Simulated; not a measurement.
# F6Cr2K2, r2SCAN: a self-consistent calculation at fixed positions

Program: an electronic-structure code (development build), plane waves with its own PAW datasets. The cell is strained, with displaced atoms. It was generated, and needn't be a real material.

## Input

Lengths are in Å, energies in eV and positions fractional. Keys for the starting density, mixing and convergence are left out.

```yaml
crystal:
  lattice:
    - [-0.354647, 5.802743, -0.015556]
    - [2.660973, 2.895343, 4.235855]
    - [2.715059, 2.921737, -4.288159]
  atoms:
    - { symbol: F, position: [0.948884, 0.256465, 0.249292] }
    - { symbol: F, position: [0.041089, 0.778806, 0.75517] }
    - { symbol: F, position: [0.53954, 0.227542, 0.738442] }
    - { symbol: F, position: [0.534595, 0.748568, 0.207377] }
    - { symbol: F, position: [0.432492, 0.275676, 0.279498] }
    - { symbol: F, position: [0.550852, 0.75915, 0.713] }
    - { symbol: Cr, position: [0.476957, 0.51203, 0.500939] }
    - { symbol: K, position: [0.001477, 0.22164, 0.767188] }
    - { symbol: K, position: [0.989807, 0.779247, 0.269665] }
    - { symbol: Cr, position: [0.495299, 0.011761, 0.998621] }
kpoints:
  mp_grid: { grid: [4, 4, 4], shift: [0.5, 0.5, 0.0] }
magnetization:
  spin_polarized: false
scf:
  occupations: { method: fermi_dirac }
  lower_state_search: "off"
hamiltonian:
  pseudopotentials: { kind: paw }
  xc: r2scan
basis:
  ecutwfc: 500
```

## Result

- Free energy: -14714.0065 eV per cell, -1471.4006 eV per atom (its zero depends on the PAW datasets)
- Energy extrapolated to zero smearing: -14713.7822 eV per cell
- Valence electrons: 88
- k-points at the start of the run: 32
- Spin: not polarised

Electrons near each atom are the smooth valence density's integral over a sphere (radii in Å: F 0.96, Cr 1.40, K 1.40). The spheres may overlap, only waves up to 11 Å⁻¹ are summed, and the values aren't ionic charges.

| Atom | Electrons |
|---|---|
| F 1 | 6.74 |
| F 2 | 6.78 |
| F 3 | 6.74 |
| F 4 | 6.73 |
| F 5 | 6.77 |
| F 6 | 6.76 |
| Cr 7 | 13.59 |
| K 8 | 7.86 |
| K 9 | 7.84 |
| Cr 10 | 13.56 |

Long-wave Fourier components of the smooth valence density, as its integral over the cell times exp(-iG·r), in electrons:

| h k l | d, Å | Re | Im |
|---|---|---|---|
| 1 0 1 | 4.811 | 0.67 | 1.08 |
| 1 1 0 | 4.784 | 1.79 | 1.28 |
| 0 0 1 | 4.779 | -1.30 | 0.32 |
| 0 1 0 | 4.721 | 3.54 | 0.04 |
| 0 1 -1 | 4.262 | 21.9 | -4.81 |
| 1 0 0 | 4.199 | -21.0 | 1.12 |
| 1 1 1 | 3.960 | -20.9 | -0.92 |
| 1 1 -1 | 2.999 | -17.3 | -5.06 |
| 1 -1 1 | 2.983 | -17.4 | -4.30 |
| 1 0 2 | 2.920 | -16.9 | 2.53 |
| 2 1 1 | 2.902 | 20.3 | -0.79 |
| 1 2 0 | 2.882 | -16.1 | 0.16 |
| 0 1 1 | 2.860 | 17.0 | 2.39 |
| 1 -1 2 | 2.558 | 3.38 | 1.44 |

This state isn't known to be the ground state.
